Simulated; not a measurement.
# Cu3N, r2SCAN: a self-consistent calculation at fixed positions

Program: an electronic-structure code (development build), plane waves with its own PAW datasets. The cell is a known structure type with other elements put in, then strained and with its atoms displaced. It was generated, and needn't be a real material.

## Input

Lengths are in Å, energies in eV and positions fractional. Keys for the starting density, mixing and convergence are left out.

```yaml
crystal:
  lattice:
    - [1.927982, 3.308154, 0.044223]
    - [-1.847687, 3.261789, 0.076097]
    - [-0.033639, 0.073315, 3.937754]
  atoms:
    - { symbol: Cu, position: [0.95339, 0.060057, 0.426423] }
    - { symbol: Cu, position: [0.29306, 0.373577, 0.979686] }
    - { symbol: Cu, position: [0.633529, 0.736716, 0.940961] }
    - { symbol: "N", position: [0.980292, 0.9991, 0.008209] }
kpoints:
  mp_grid: { grid: [5, 6, 5], shift: [0.0, 0.0, 0.5] }
magnetization:
  spin_polarized: false
scf:
  occupations: { method: fermi_dirac, width: 0.0211 }
  lower_state_search: "off"
hamiltonian:
  pseudopotentials: { kind: paw }
  xc: r2scan
basis:
  ecutwfc: 500
```

## Result

- Free energy: -20274.9602 eV per cell, -5068.7401 eV per atom (its zero depends on the PAW datasets)
- Energy extrapolated to zero smearing: -20274.9595 eV per cell
- Valence electrons: 62
- k-points at the start of the run: 76
- Spin: not polarised

Electrons near each atom are the smooth valence density's integral over a sphere (radii in Å: Cu 1.40, N 1.02). The spheres may overlap, only waves up to 11 Å⁻¹ are summed, and the values aren't ionic charges.

| Atom | Electrons |
|---|---|
| Cu 1 | 19.11 |
| Cu 2 | 19.18 |
| Cu 3 | 19.12 |
| N 4 | 5.03 |

Long-wave Fourier components of the smooth valence density, as the integral over the cell of the density times exp(-iG·r), in electrons:

| h k l | d, Å | Re | Im |
|---|---|---|---|
| 0 0 1 | 3.935 | 20.6 | 0.49 |
| 1 0 0 | 3.308 | 3.88 | 1.48 |
| 1 1 0 | 3.283 | 0.63 | 1.29 |
| 0 1 0 | 3.237 | 5.72 | -1.27 |
| 1 1 1 | 2.568 | -22.9 | -6.57 |
| 0 1 1 | 2.542 | -24.5 | 0.05 |
| 1 0 1 | 2.536 | -20.7 | -16.2 |
| 1 0 -1 | 2.528 | -20.3 | 2.97 |
| 1 1 -1 | 2.476 | -25.5 | 13.9 |
| 0 1 -1 | 2.460 | -12.6 | 14.4 |
| 0 0 2 | 1.968 | 27.9 | 19.4 |
| 2 1 0 | 1.914 | 34.3 | 5.23 |
| 1 -1 0 | 1.887 | 28.5 | 18.8 |
| 1 2 0 | 1.873 | 30.4 | -14.0 |

This state isn't known to be the ground state.
